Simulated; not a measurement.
# Ga4Cu2, r2SCAN: a self-consistent calculation at fixed positions

Program: an electronic-structure code (development build), plane waves with its own PAW datasets. The cell is a slab in vacuum. It was generated, and needn't be a real material.

## Input

Lengths are in Å, energies in eV and positions fractional. Keys for the starting density, mixing and convergence are left out.

```yaml
crystal:
  lattice:
    - [5.809864, 0.0, 0.0]
    - [0.00096, -3.985451, 0.0]
    - [0.0, 0.0, 15.789946]
  atoms:
    - { symbol: Ga, position: [0.295739, 0.198286, 0.049788] }
    - { symbol: Ga, position: [0.292957, 0.73144, 0.193721] }
    - { symbol: Ga, position: [0.705944, 0.228176, 0.067781] }
    - { symbol: Ga, position: [0.672881, 0.792829, 0.172007] }
    - { symbol: Cu, position: [0.018719, 0.711479, 0.067486] }
    - { symbol: Cu, position: [0.974262, 0.192715, 0.194039] }
kpoints:
  mp_grid: { grid: [3, 5, 1], shift: [0.0, 0.0, 0.0] }
magnetization:
  spin_polarized: false
scf:
  occupations: { method: cold, width: 0.0297 }
  lower_state_search: "off"
hamiltonian:
  pseudopotentials: { kind: paw }
  xc: r2scan
basis:
  ecutwfc: 500
```

## Result

- Free energy: -28420.2322 eV per cell, -4736.7054 eV per atom (its zero depends on the PAW datasets)
- Energy extrapolated to zero smearing: -28420.2322 eV per cell
- Valence electrons: 90
- k-points at the start of the run: 8
- Spin: not polarised

Electrons near each atom are the smooth valence density's integral over a sphere (radii in Å: Ga 1.40, Cu 1.40). The spheres may overlap, only waves up to 11 Å⁻¹ are summed, and the values aren't ionic charges.

| Atom | Electrons |
|---|---|
| Ga 1 | 11.90 |
| Ga 2 | 12.01 |
| Ga 3 | 12.08 |
| Ga 4 | 12.21 |
| Cu 5 | 18.48 |
| Cu 6 | 18.38 |

Long-wave Fourier components of the smooth valence density, as its integral over the cell times exp(-iG·r), in electrons:

| h k l | d, Å | Re | Im |
|---|---|---|---|
| 0 0 1 | 15.790 | 57.8 | -57.8 |
| 0 0 2 | 7.895 | 0.01 | -59.6 |
| 1 0 0 | 5.810 | 19.8 | -0.09 |
| 1 0 1 | 5.452 | 13.7 | -13.7 |
| 1 0 -1 | 5.452 | 10.6 | 13.0 |
| 0 0 3 | 5.263 | -21.1 | -21.3 |
| 1 0 2 | 4.679 | 2.19 | -15.5 |
| 1 0 -2 | 4.679 | -4.26 | 10.8 |
| 0 1 0 | 3.986 | 8.09 | 0.81 |
| 0 0 4 | 3.947 | 0.07 | -0.38 |
| 1 0 3 | 3.901 | -2.20 | -10.4 |
| 1 0 -3 | 3.901 | -6.86 | -1.92 |
| 0 1 1 | 3.864 | 7.08 | -7.86 |
| 0 1 -1 | 3.864 | 0.28 | 5.38 |

This state isn't known to be the ground state.
